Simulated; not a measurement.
# Sr2RuO4, r2SCAN: a self-consistent calculation at fixed positions

Program: an electronic-structure code (development build), plane waves with its own PAW datasets. The cell is strained, with displaced atoms. It was generated, and needn't be a real material.

## Input

Lengths are in Å, energies in eV and positions fractional. Keys for the starting density, mixing and convergence are left out.

```yaml
crystal:
  lattice:
    - [-0.053183, 3.980758, -0.044361]
    - [3.83384, -0.053183, 0.010975]
    - [1.872322, 2.036568, -6.508113]
  atoms:
    - { symbol: Sr, position: [0.339221, 0.286159, 0.289383] }
    - { symbol: Sr, position: [0.635012, 0.676398, 0.741151] }
    - { symbol: Ru, position: [0.995471, 0.005171, 0.02213] }
    - { symbol: O, position: [0.496207, 0.009108, 0.985254] }
    - { symbol: O, position: [0.993004, 0.433193, 0.050373] }
    - { symbol: O, position: [0.088958, 0.101166, 0.668238] }
    - { symbol: O, position: [0.818949, 0.884269, 0.322026] }
kpoints:
  mp_grid: { grid: [5, 5, 3], shift: [0.0, 0.0, 0.5] }
magnetization:
  spin_polarized: false
scf:
  occupations: { method: methfessel_paxton, width: 0.0278 }
  lower_state_search: "off"
hamiltonian:
  pseudopotentials: { kind: paw }
  xc: r2scan
basis:
  ecutwfc: 500
```

## Result

- Free energy: -15278.9021 eV per cell, -2182.7003 eV per atom (its zero depends on the PAW datasets)
- Energy extrapolated to zero smearing: -15278.9019 eV per cell
- Valence electrons: 60
- k-points at the start of the run: 38
- Spin: not polarised

Electrons near each atom are the smooth valence density's integral over a sphere (radii in Å: Sr 1.40, Ru 1.40, O 0.95). The spheres may overlap, only waves up to 11 Å⁻¹ are summed, and the values aren't ionic charges.

| Atom | Electrons |
|---|---|
| Sr 1 | 8.16 |
| Sr 2 | 8.18 |
| Ru 3 | 16.11 |
| O 4 | 5.79 |
| O 5 | 5.90 |
| O 6 | 5.63 |
| O 7 | 5.69 |

Long-wave Fourier components of the smooth valence density, as the integral over the cell of the density times exp(-iG·r), in electrons:

| h k l | d, Å | Re | Im |
|---|---|---|---|
| 0 0 1 | 6.490 | 17.1 | -3.05 |
| 1 0 1 | 3.828 | 6.17 | -1.90 |
| 1 0 0 | 3.781 | 10.7 | 1.77 |
| 0 1 0 | 3.681 | 15.6 | -2.82 |
| 0 1 1 | 3.671 | 2.82 | -2.22 |
| 0 0 2 | 3.245 | 3.08 | -3.18 |
| 1 0 2 | 2.962 | 7.28 | -9.68 |
| 1 0 -1 | 2.897 | 8.05 | 2.54 |
| 0 1 -1 | 2.876 | 10.5 | -0.89 |
| 0 1 2 | 2.862 | 5.62 | -2.61 |
| 1 -1 0 | 2.799 | 17.1 | 3.51 |
| 1 1 1 | 2.724 | 14.5 | 1.34 |
| 1 -1 1 | 2.588 | -4.68 | 0.99 |
| 1 -1 -1 | 2.552 | -3.73 | 0.96 |

This state isn't known to be the ground state.
